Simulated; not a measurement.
# W3Al6, PBE: a self-consistent calculation at fixed positions

Program: an electronic-structure code (development build), plane waves with its own PAW datasets. The cell is strained, with displaced atoms. It was generated, and needn't be a real material.

## Input

Lengths are in Å, energies in eV and positions fractional. Keys for the starting density, mixing and convergence are left out.

```yaml
crystal:
  lattice:
    - [4.687928, 0.100726, 0.063154]
    - [-2.256733, 3.946031, 0.001778]
    - [0.08797, 0.053649, 6.686526]
  atoms:
    - { symbol: W, position: [0.490457, 0.487671, 0.173886] }
    - { symbol: W, position: [0.955856, 0.486923, 0.804728] }
    - { symbol: W, position: [0.470394, 0.999585, 0.494246] }
    - { symbol: Al, position: [0.873788, 0.166108, 0.146349] }
    - { symbol: Al, position: [0.663638, 0.842535, 0.837317] }
    - { symbol: Al, position: [0.841412, 0.696484, 0.491528] }
    - { symbol: Al, position: [0.166317, 0.830165, 0.196644] }
    - { symbol: Al, position: [0.3325, 0.129788, 0.844406] }
    - { symbol: Al, position: [0.113331, 0.318997, 0.522148] }
kpoints:
  mp_grid: { grid: [5, 5, 3], shift: [0.0, 0.5, 0.0] }
magnetization:
  spin_polarized: false
scf:
  occupations: { method: fermi_dirac }
  lower_state_search: "off"
hamiltonian:
  pseudopotentials: { kind: paw }
  xc: pbe
basis:
  ecutwfc: 420
```

## Result

- Free energy: -34376.8859 eV per cell, -3819.6540 eV per atom (its zero depends on the PAW datasets)
- Energy extrapolated to zero smearing: -34376.7975 eV per cell
- Valence electrons: 60
- k-points at the start of the run: 38
- Spin: not polarised

Electrons near each atom are the smooth valence density's integral over a sphere (radii in Å: W 1.40, Al 1.40). The spheres may overlap, only waves up to 11 Å⁻¹ are summed, and the values aren't ionic charges.

| Atom | Electrons |
|---|---|
| W 1 | 12.65 |
| W 2 | 12.85 |
| W 3 | 12.73 |
| Al 4 | 2.69 |
| Al 5 | 2.76 |
| Al 6 | 2.94 |
| Al 7 | 2.88 |
| Al 8 | 2.75 |
| Al 9 | 2.92 |

Long-wave Fourier components of the smooth valence density, as its integral over the cell times exp(-iG·r), in electrons:

| h k l | d, Å | Re | Im |
|---|---|---|---|
| 0 0 1 | 6.684 | -2.42 | 0.29 |
| 1 0 0 | 4.118 | -7.98 | 0.33 |
| 0 1 0 | 3.993 | -7.75 | -1.31 |
| 1 -1 0 | 3.966 | -8.23 | -3.54 |
| 1 0 1 | 3.555 | 3.20 | 16.4 |
| 1 0 -1 | 3.458 | 8.98 | -11.9 |
| 0 1 1 | 3.452 | -13.3 | -1.54 |
| 1 -1 1 | 3.433 | 9.92 | -12.9 |
| 0 1 -1 | 3.405 | -13.8 | -0.16 |
| 1 -1 -1 | 3.390 | 7.50 | 14.9 |
| 0 0 2 | 3.342 | -2.91 | -0.87 |
| 1 0 2 | 2.635 | -8.22 | 5.77 |
| 0 1 2 | 2.583 | 13.5 | 2.25 |
| 1 -1 2 | 2.574 | -3.54 | -8.81 |

This state isn't known to be the ground state.
